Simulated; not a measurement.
# Ba8Al8Ge8H8, PBE: a self-consistent calculation at fixed positions

Program: an electronic-structure code (development build), plane waves with its own PAW datasets. The cell is strained, with displaced atoms. It was generated, and needn't be a real material.

## Input

Lengths are in Å, energies in eV and positions fractional. Keys for the starting density, mixing and convergence are left out.

```yaml
crystal:
  lattice:
    - [6.476717, 3.737557, -0.02346]
    - [-4.331737, 7.499233, -0.06263]
    - [2.175299, -3.830992, 10.470102]
  atoms:
    - { symbol: Ba, position: [0.985285, 0.998321, 0.996277] }
    - { symbol: Ba, position: [0.993782, 0.521283, 0.004575] }
    - { symbol: Ba, position: [0.4906, 0.502401, 0.503392] }
    - { symbol: Ba, position: [0.523933, 0.744142, 0.006655] }
    - { symbol: Ba, position: [0.50145, 0.017035, 0.512794] }
    - { symbol: Ba, position: [0.487293, 0.247368, 0.003797] }
    - { symbol: Ba, position: [0.006596, 0.247188, 0.499794] }
    - { symbol: Ba, position: [0.987837, 0.75095, 0.494561] }
    - { symbol: Al, position: [0.323757, 0.645423, 0.272095] }
    - { symbol: Al, position: [0.323795, 0.135693, 0.271301] }
    - { symbol: Al, position: [0.831442, 0.89151, 0.27632] }
    - { symbol: Al, position: [0.83208, 0.139329, 0.769298] }
    - { symbol: Al, position: [0.818795, 0.390634, 0.261607] }
    - { symbol: Al, position: [0.830968, 0.633376, 0.773557] }
    - { symbol: Al, position: [0.34946, 0.38896, 0.768128] }
    - { symbol: Al, position: [0.335845, 0.884754, 0.774471] }
    - { symbol: Ge, position: [0.664261, 0.127329, 0.223986] }
    - { symbol: Ge, position: [0.658108, 0.634869, 0.226811] }
    - { symbol: Ge, position: [0.175318, 0.362549, 0.217678] }
    - { symbol: Ge, position: [0.163017, 0.625147, 0.73082] }
    - { symbol: Ge, position: [0.159591, 0.866464, 0.228571] }
    - { symbol: Ge, position: [0.157918, 0.113509, 0.717623] }
    - { symbol: Ge, position: [0.661715, 0.857747, 0.72211] }
    - { symbol: Ge, position: [0.663214, 0.360023, 0.729678] }
    - { symbol: H, position: [0.839188, 0.964996, 0.435266] }
    - { symbol: H, position: [0.81965, 0.470875, 0.433331] }
    - { symbol: H, position: [0.33022, 0.470175, 0.938495] }
    - { symbol: H, position: [0.332564, 0.710218, 0.439481] }
    - { symbol: H, position: [0.336645, 0.959232, 0.93707] }
    - { symbol: H, position: [0.326335, 0.21381, 0.439581] }
    - { symbol: H, position: [0.846823, 0.225663, 0.944344] }
    - { symbol: H, position: [0.820181, 0.724381, 0.942059] }
kpoints:
  mp_grid: { grid: [3, 3, 2], shift: [0.5, 0.5, 0.5] }
magnetization:
  spin_polarized: false
scf:
  occupations: { method: fermi_dirac }
  lower_state_search: "off"
hamiltonian:
  pseudopotentials: { kind: paw }
  xc: pbe
total_charge: 2
basis:
  ecutwfc: 420
```

## Result

- Free energy: -86414.4223 eV per cell, -2700.4507 eV per atom (its zero depends on the PAW datasets)
- Energy extrapolated to zero smearing: -86414.2019 eV per cell
- Valence electrons: 222
- k-points at the start of the run: 9
- Spin: not polarised

Electrons near each atom are the smooth valence density's integral over a sphere (radii in Å: Ba 1.40, Al 1.40, Ge 1.40, H 0.66). The spheres may overlap, only waves up to 11 Å⁻¹ are summed, and the values aren't ionic charges.

| Atom | Electrons |
|---|---|
| Ba 1 | 7.37 |
| Ba 2 | 7.37 |
| Ba 3 | 7.37 |
| Ba 4 | 7.40 |
| Ba 5 | 7.37 |
| Ba 6 | 7.38 |
| Ba 7 | 7.38 |
| Ba 8 | 7.38 |
| Al 9 | 2.18 |
| Al 10 | 2.16 |
| Al 11 | 2.26 |
| Al 12 | 2.14 |
| Al 13 | 2.11 |
| Al 14 | 2.16 |
| Al 15 | 2.15 |
| Al 16 | 2.19 |
| Ge 17 | 12.98 |
| Ge 18 | 13.03 |
| Ge 19 | 12.95 |
| Ge 20 | 12.97 |
| Ge 21 | 13.03 |
| Ge 22 | 12.93 |
| Ge 23 | 12.98 |
| Ge 24 | 13.10 |
| H 25 | 0.70 |
| H 26 | 0.67 |
| H 27 | 0.67 |
| H 28 | 0.67 |
| H 29 | 0.68 |
| H 30 | 0.69 |
| H 31 | 0.66 |
| H 32 | 0.71 |

Long-wave Fourier components of the smooth valence density, as its integral over the cell times exp(-iG·r), in electrons:

| h k l | d, Å | Re | Im |
|---|---|---|---|
| 0 0 1 | 10.438 | 0.40 | -0.11 |
| 0 1 -1 | 8.040 | -2.04 | 0.96 |
| 0 1 0 | 7.958 | 1.23 | 1.65 |
| 1 0 0 | 7.478 | -0.81 | 1.33 |
| 1 0 -1 | 6.097 | 0.55 | 1.31 |
| 1 0 1 | 6.061 | -0.75 | 1.73 |
| 1 1 -1 | 5.481 | -2.39 | 0.33 |
| 1 -1 1 | 5.470 | 0.32 | -1.78 |
| 0 1 -2 | 5.463 | 1.76 | 0.36 |
| 1 -1 0 | 5.457 | 4.47 | -1.02 |
| 1 1 0 | 5.442 | -0.29 | 2.51 |
| 0 1 1 | 5.386 | -1.77 | 1.13 |
| 0 0 2 | 5.219 | -47.6 | -23.7 |
| 1 1 -2 | 4.421 | -2.77 | -2.33 |

This state isn't known to be the ground state.
